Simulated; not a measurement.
# LaH2, PBE: a self-consistent calculation at fixed positions

Program: an electronic-structure code (development build), plane waves with its own PAW datasets. The cell is a known structure type with other elements put in, then strained and with its atoms displaced. It was generated, and needn't be a real material.

## Input

Lengths are in Å, energies in eV and positions fractional. Keys for the starting density, mixing and convergence are left out.

```yaml
crystal:
  lattice:
    - [0.00321, 2.620848, 2.660476]
    - [2.650845, -0.025858, 2.689543]
    - [2.660234, 2.659304, -0.035247]
  atoms:
    - { symbol: La, position: [0.995644, 0.011367, 0.007292] }
    - { symbol: H, position: [0.256419, 0.236181, 0.274842] }
    - { symbol: H, position: [0.764421, 0.747196, 0.716727] }
kpoints:
  mp_grid: { grid: [6, 6, 6], shift: [0.5, 0.5, 0.0] }
magnetization:
  spin_polarized: false
scf:
  occupations: { method: fermi_dirac }
  lower_state_search: "off"
hamiltonian:
  pseudopotentials: { kind: paw }
  xc: pbe
basis:
  ecutwfc: 420
```

## Result

- Free energy: -6283.3756 eV per cell, -2094.4585 eV per atom (its zero depends on the PAW datasets)
- Energy extrapolated to zero smearing: -6283.3623 eV per cell
- Valence electrons: 13
- k-points at the start of the run: 108
- Spin: not polarised

Electrons near each atom are the smooth valence density's integral over a sphere (radii in Å: La 1.40, H 0.66). The spheres may overlap, only waves up to 11 Å⁻¹ are summed, and the values aren't ionic charges.

| Atom | Electrons |
|---|---|
| La 1 | 8.32 |
| H 2 | 0.72 |
| H 3 | 0.72 |

Long-wave Fourier components of the smooth valence density, as its integral over the cell times exp(-iG·r), in electrons:

| h k l | d, Å | Re | Im |
|---|---|---|---|
| 0 0 1 | 3.111 | 3.95 | -0.20 |
| 0 1 0 | 3.096 | 4.26 | -0.29 |
| 1 1 1 | 3.057 | 4.30 | -0.36 |
| 1 0 0 | 3.051 | 4.15 | 0.10 |
| 1 1 0 | 2.692 | 1.87 | -0.13 |
| 0 1 1 | 2.654 | 1.80 | -0.49 |
| 1 0 1 | 2.652 | 1.82 | 0.00 |
| 0 1 -1 | 1.913 | 2.13 | -0.01 |
| 1 0 -1 | 1.892 | 2.05 | 0.00 |
| 1 2 1 | 1.888 | 2.03 | -0.12 |
| 1 1 2 | 1.881 | 1.98 | -0.11 |
| 1 -1 0 | 1.872 | 1.98 | 0.00 |
| 2 1 1 | 1.867 | 1.96 | -0.11 |
| 1 1 -1 | 1.632 | 0.58 | 0.00 |

This state isn't known to be the ground state.
